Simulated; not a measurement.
# Sm2Rh4, PBE: a self-consistent calculation at fixed positions

Program: an electronic-structure code (development build), plane waves with its own PAW datasets. The cell matches entry 1522390 of the Crystallography Open Database, at 0.985 times its volume per atom.

## Input

Lengths are in Å, energies in eV and positions fractional. Keys for the starting density, mixing and convergence are left out.

```yaml
crystal:
  lattice:
    - [0.0, 3.733, 3.733]
    - [3.733, 0.0, 3.733]
    - [3.733, 3.733, 0.0]
  atoms:
    - { symbol: Sm, position: [0.0, 0.0, 0.0] }
    - { symbol: Sm, position: [0.25, 0.25, 0.25] }
    - { symbol: Rh, position: [0.625, 0.625, 0.625] }
    - { symbol: Rh, position: [0.125, 0.625, 0.625] }
    - { symbol: Rh, position: [0.625, 0.625, 0.125] }
    - { symbol: Rh, position: [0.625, 0.125, 0.625] }
kpoints:
  mp_grid: { grid: [4, 4, 4], shift: [0.0, 0.0, 0.0] }
magnetization:
  spin_polarized: false
scf:
  occupations: { method: fermi_dirac }
  lower_state_search: "off"
hamiltonian:
  pseudopotentials: { kind: paw }
  xc: pbe
basis:
  ecutwfc: 420
```

## Result

- Free energy: -42095.7783 eV per cell, -7015.9631 eV per atom (its zero depends on the PAW datasets)
- Energy extrapolated to zero smearing: -42095.0892 eV per cell
- Valence electrons: 100
- k-points at the start of the run: 8
- Spin: not polarised

Electrons near each atom are the smooth valence density's integral over a sphere (radii in Å: Sm 1.40, Rh 1.40). The spheres may overlap, only waves up to 11 Å⁻¹ are summed, and the values aren't ionic charges.

| Atom | Electrons |
|---|---|
| Sm 1 | 13.86 |
| Sm 2 | 13.86 |
| Rh 3 | 16.44 |
| Rh 4 | 16.44 |
| Rh 5 | 16.44 |
| Rh 6 | 16.44 |

Long-wave Fourier components of the smooth valence density, as its integral over the cell times exp(-iG·r), in electrons:

| h k l | d, Å | Re | Im |
|---|---|---|---|
| 0 0 1 | 4.311 | -7.54 | 7.54 |
| 0 1 0 | 4.311 | -7.54 | 7.54 |
| 1 0 0 | 4.311 | -7.54 | 7.54 |
| 1 1 1 | 4.311 | -7.54 | -7.54 |
| 0 1 -1 | 2.640 | 14.9 | 0.00 |
| 1 0 -1 | 2.640 | 14.9 | 0.00 |
| 1 1 2 | 2.640 | 14.9 | 0.00 |
| 1 2 1 | 2.640 | 14.9 | 0.00 |
| 1 -1 0 | 2.640 | 14.9 | 0.00 |
| 2 1 1 | 2.640 | 14.9 | 0.00 |
| 0 1 2 | 2.251 | 17.3 | 17.3 |
| 0 2 1 | 2.251 | 17.3 | 17.3 |
| 1 0 2 | 2.251 | 17.3 | 17.3 |
| 1 1 -1 | 2.251 | 17.3 | -17.3 |

This state isn't known to be the ground state.
